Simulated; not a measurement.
# B2Y, r2SCAN: a self-consistent calculation at fixed positions

Program: an electronic-structure code (development build), plane waves with its own PAW datasets. The cell is a known structure type with other elements put in, then strained and with its atoms displaced. It was generated, and needn't be a real material.

## Input

Lengths are in Å, energies in eV and positions fractional. Keys for the starting density, mixing and convergence are left out.

```yaml
crystal:
  lattice:
    - [3.410129, -0.00654, 0.026488]
    - [-1.710728, 2.82065, 0.043116]
    - [0.030259, 0.074345, 3.708656]
  atoms:
    - { symbol: B, position: [0.338877, 0.666301, 0.49634] }
    - { symbol: B, position: [0.676705, 0.348788, 0.487546] }
    - { symbol: "Y", position: [0.98611, 0.00762, 0.993412] }
kpoints:
  mp_grid: { grid: [6, 6, 5], shift: [0.5, 0.5, 0.5] }
magnetization:
  spin_polarized: false
scf:
  occupations: { method: fermi_dirac }
  lower_state_search: "off"
hamiltonian:
  pseudopotentials: { kind: paw }
  xc: r2scan
basis:
  ecutwfc: 500
```

## Result

- Free energy: -4174.5422 eV per cell, -1391.5141 eV per atom (its zero depends on the PAW datasets)
- Energy extrapolated to zero smearing: -4174.5283 eV per cell
- Valence electrons: 17
- k-points at the start of the run: 90
- Spin: not polarised

Electrons near each atom are the smooth valence density's integral over a sphere (radii in Å: B 1.15, Y 1.40). The spheres may overlap, only waves up to 11 Å⁻¹ are summed, and the values aren't ionic charges.

| Atom | Electrons |
|---|---|
| B 1 | 2.97 |
| B 2 | 2.97 |
| Y 3 | 9.16 |

Long-wave Fourier components of the smooth valence density, as the integral over the cell of the density times exp(-iG·r), in electrons:

| h k l | d, Å | Re | Im |
|---|---|---|---|
| 0 0 1 | 3.706 | 2.90 | 0.08 |
| 1 -1 0 | 2.922 | 3.76 | 0.70 |
| 1 0 0 | 2.911 | 3.72 | 0.52 |
| 0 1 0 | 2.816 | 3.48 | -0.17 |
| 1 0 1 | 2.329 | 4.59 | 0.48 |
| 1 -1 -1 | 2.303 | 4.48 | 0.29 |
| 1 -1 1 | 2.287 | 4.28 | 0.67 |
| 0 1 1 | 2.287 | 4.47 | -0.02 |
| 1 0 -1 | 2.252 | 4.23 | 0.08 |
| 0 1 -1 | 2.200 | 4.19 | -0.38 |
| 0 0 2 | 1.853 | 2.90 | 0.25 |
| 2 -1 0 | 1.705 | 2.19 | 0.40 |
| 1 -2 0 | 1.647 | 1.90 | 0.32 |
| 1 1 0 | 1.641 | 1.89 | 0.04 |

This state isn't known to be the ground state.
